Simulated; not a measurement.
# Dy2P2O8, LDA: a self-consistent calculation at fixed positions

Program: an electronic-structure code (development build), plane waves with its own PAW datasets. The cell is a slab in vacuum. It was generated, and needn't be a real material.

## Input

Lengths are in Å, energies in eV and positions fractional. Keys for the starting density, mixing and convergence are left out.

```yaml
crystal:
  lattice:
    - [8.985824, 0.0, 0.0]
    - [-3.568496, -8.184785, 0.0]
    - [0.0, 0.0, 18.53813429]
  atoms:
    - { symbol: Dy, position: [0.247364, 0.973664, 0.490766] }
    - { symbol: Dy, position: [0.189054, 0.547261, 0.53140658] }
    - { symbol: P, position: [0.669933, 0.048265, 0.54148568] }
    - { symbol: P, position: [0.750844, 0.471684, 0.48227405] }
    - { symbol: O, position: [0.781547, 0.128837, 0.47054392] }
    - { symbol: O, position: [0.929477, 0.480428, 0.48856543] }
    - { symbol: O, position: [0.665558, 0.872729, 0.54111511] }
    - { symbol: O, position: [0.024323, 0.018784, 0.52381125] }
    - { symbol: O, position: [0.307389, 0.755608, 0.45851432] }
    - { symbol: O, position: [0.414528, 0.511833, 0.50449363] }
    - { symbol: O, position: [0.77922, 0.644106, 0.48169619] }
    - { symbol: O, position: [0.496105, 0.03712, 0.53078775] }
kpoints:
  mp_grid: { grid: [3, 3, 1], shift: [0.5, 0.0, 0.0] }
magnetization:
  spin_polarized: false
scf:
  occupations: { method: fermi_dirac, width: 0.0153 }
  lower_state_search: "off"
hamiltonian:
  pseudopotentials: { kind: paw }
  xc: lda
efield:
  axis: 3
  dipole_correction: true
  amplitude: -0.188
basis:
  ecutwfc: 420
```

## Result

- Free energy: -26656.6478 eV per cell, -2221.3873 eV per atom (its zero depends on the PAW datasets)
- Energy extrapolated to zero smearing: -26656.5801 eV per cell
- Valence electrons: 98
- k-points at the start of the run: 5
- Spin: not polarised

Electrons near each atom are the smooth valence density's integral over a sphere (radii in Å: Dy 1.40, P 1.39, O 0.95). The spheres may overlap, only waves up to 11 Å⁻¹ are summed, and the values aren't ionic charges.

| Atom | Electrons |
|---|---|
| Dy 1 | 17.85 |
| Dy 2 | 17.90 |
| P 3 | 7.64 |
| P 4 | 6.95 |
| O 5 | 5.54 |
| O 6 | 5.75 |
| O 7 | 5.63 |
| O 8 | 5.29 |
| O 9 | 5.43 |
| O 10 | 5.29 |
| O 11 | 5.78 |
| O 12 | 5.81 |

Long-wave Fourier components of the smooth valence density, as its integral over the cell times exp(-iG·r), in electrons:

| h k l | d, Å | Re | Im |
|---|---|---|---|
| 0 0 1 | 18.538 | -95.4 | 3.28 |
| 0 0 2 | 9.269 | 88.1 | -6.04 |
| 1 0 0 | 8.237 | 2.39 | -17.4 |
| 0 1 0 | 8.185 | 4.98 | 14.7 |
| 1 0 1 | 7.527 | -1.36 | 16.6 |
| 1 0 -1 | 7.527 | -3.66 | 17.8 |
| 1 -1 0 | 7.493 | -21.2 | 3.00 |
| 0 1 1 | 7.487 | -4.84 | -14.1 |
| 0 1 -1 | 7.487 | -4.69 | -14.3 |
| 1 -1 1 | 6.947 | 15.4 | -2.53 |
| 1 -1 -1 | 6.947 | 25.5 | -2.29 |
| 0 0 3 | 6.179 | -77.3 | 7.94 |
| 1 0 2 | 6.157 | 0.49 | -15.6 |
| 1 0 -2 | 6.157 | 5.19 | -17.7 |

This state isn't known to be the ground state.
